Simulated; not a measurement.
# H2Gd2Cr, a composed functional: a self-consistent calculation at fixed positions

Program: an electronic-structure code (development build), plane waves with its own PAW datasets. The cell is a known structure type with other elements put in, at an estimated volume. It was generated, and needn't be a real material.

## Input

Lengths are in Å, energies in eV and positions fractional. Keys for the starting density, mixing and convergence are left out.

```yaml
crystal:
  lattice:
    - [1.877516, 3.251951, 0.0]
    - [-1.877516, 3.251951, 0.0]
    - [0.0, 0.0, 6.160427]
  atoms:
    - { symbol: H, position: [0.3333, 0.3334, 0.607] }
    - { symbol: H, position: [0.6667, 0.6666, 0.393] }
    - { symbol: Gd, position: [0.3333, 0.3334, 0.2265] }
    - { symbol: Gd, position: [0.6667, 0.6666, 0.7735] }
    - { symbol: Cr, position: [0.0, 0.0, 0.0] }
kpoints:
  mp_grid: { grid: [6, 6, 3], shift: [0.0, 0.0, 0.5] }
magnetization:
  spin_polarized: false
scf:
  occupations: { method: fermi_dirac, width: 0.0349 }
  lower_state_search: standard
hamiltonian:
  pseudopotentials: { kind: paw }
  xc: { exchange: r2scan, correlation: pbe }
basis:
  ecutwfc: 500
```

## Result

- Free energy: -22085.3425 eV per cell, -4417.0685 eV per atom (its zero depends on the PAW datasets)
- Energy extrapolated to zero smearing: -22085.3266 eV per cell
- Valence electrons: 52
- k-points at the start of the run: 34
- Spin: not polarised

Electrons near each atom are the smooth valence density's integral over a sphere (radii in Å: H 0.66, Gd 1.40, Cr 1.40). The spheres may overlap, only waves up to 11 Å⁻¹ are summed, and the values aren't ionic charges.

| Atom | Electrons |
|---|---|
| H 1 | 0.65 |
| H 2 | 0.65 |
| Gd 3 | 16.10 |
| Gd 4 | 16.10 |
| Cr 5 | 13.81 |

Long-wave Fourier components of the smooth valence density, as its integral over the cell times exp(-iG·r), in electrons:

| h k l | d, Å | Re | Im |
|---|---|---|---|
| 0 0 1 | 6.160 | 15.8 | 0.00 |
| 0 1 0 | 3.252 | -2.13 | 0.00 |
| 1 0 0 | 3.252 | -2.12 | 0.00 |
| 1 1 0 | 3.252 | -2.12 | 0.00 |
| 0 0 2 | 3.080 | -10.5 | 0.00 |
| 0 1 1 | 2.876 | -8.32 | 0.00 |
| 0 1 -1 | 2.876 | 24.8 | 0.00 |
| 1 0 1 | 2.876 | -8.28 | 0.00 |
| 1 0 -1 | 2.876 | 24.8 | 0.00 |
| 1 1 1 | 2.876 | 24.8 | 0.00 |
| 1 1 -1 | 2.876 | -8.28 | 0.00 |
| 0 1 2 | 2.236 | 9.86 | 0.00 |
| 0 1 -2 | 2.236 | 19.5 | 0.00 |
| 1 0 2 | 2.236 | 9.83 | 0.00 |

This state isn't known to be the ground state.
